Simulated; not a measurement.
# CeRbTe2, PBE: a self-consistent calculation at fixed positions

Program: an electronic-structure code (development build), plane waves with its own PAW datasets. The cell is strained, with displaced atoms. It was generated, and needn't be a real material.

## Input

Lengths are in Å, energies in eV and positions fractional. Keys for the starting density, mixing and convergence are left out.

```yaml
crystal:
  lattice:
    - [4.681147, -0.003143, -0.004102]
    - [-2.343295, 4.01797, -0.032525]
    - [-2.348929, 1.267887, 8.611617]
  atoms:
    - { symbol: Ce, position: [0.040441, 0.065741, 0.955442] }
    - { symbol: Rb, position: [0.439769, 0.467393, 0.530706] }
    - { symbol: Te, position: [0.245301, 0.687497, 0.793252] }
    - { symbol: Te, position: [0.861113, 0.324138, 0.204363] }
kpoints:
  mp_grid: { grid: [5, 5, 2], shift: [0.0, 0.0, 0.0] }
magnetization:
  spin_polarized: true
scf:
  occupations: { method: fermi_dirac }
hamiltonian:
  pseudopotentials: { kind: paw }
  xc: pbe
basis:
  ecutwfc: 420
```

## Result

- Free energy: -23807.0065 eV per cell, -5951.7516 eV per atom (its zero depends on the PAW datasets)
- Energy extrapolated to zero smearing: -23806.9073 eV per cell
- Valence electrons: 53
- k-points at the start of the run: 26
- Spin: collinear
- Total spin moment of the cell: about 1.0 μB

Electrons near each atom are the smooth valence density's integral over a sphere (radii in Å: Ce 1.40, Rb 1.40, Te 1.40). The spheres may overlap, only waves up to 11 Å⁻¹ are summed, and the values aren't ionic charges. The spin moments are the program's own, from other spheres that don't overlap.

| Atom | Electrons | Spin moment, μB |
|---|---|---|
| Ce 1 | 9.35 | 0.94 |
| Rb 2 | 7.48 | 0.00 |
| Te 3 | 14.36 | -0.01 |
| Te 4 | 14.11 | -0.04 |

Long-wave Fourier components of the smooth valence density, as its integral over the cell times exp(-iG·r), in electrons:

| h k l | d, Å | Re | Im |
|---|---|---|---|
| 0 0 1 | 8.620 | 10.5 | 4.34 |
| 0 0 2 | 4.310 | -9.19 | 1.28 |
| 1 -1 -1 | 3.994 | -3.33 | -1.27 |
| 1 0 0 | 3.987 | 9.11 | -6.49 |
| 0 1 0 | 3.979 | -9.12 | -3.46 |
| 1 -1 0 | 3.870 | -10.1 | 8.68 |
| 1 0 -1 | 3.869 | -7.12 | 5.78 |
| 0 1 1 | 3.817 | -10.7 | -0.19 |
| 0 1 -1 | 3.438 | 24.7 | -2.35 |
| 1 -1 -2 | 3.419 | 26.8 | -5.29 |
| 1 0 1 | 3.412 | 30.2 | -5.64 |
| 1 0 -2 | 3.200 | -14.7 | -1.39 |
| 1 -1 1 | 3.198 | -6.37 | 4.19 |
| 0 1 2 | 3.146 | -1.96 | 1.52 |

This state isn't known to be the ground state. An open f shell has many self-consistent states, and a run often ends in a higher one.
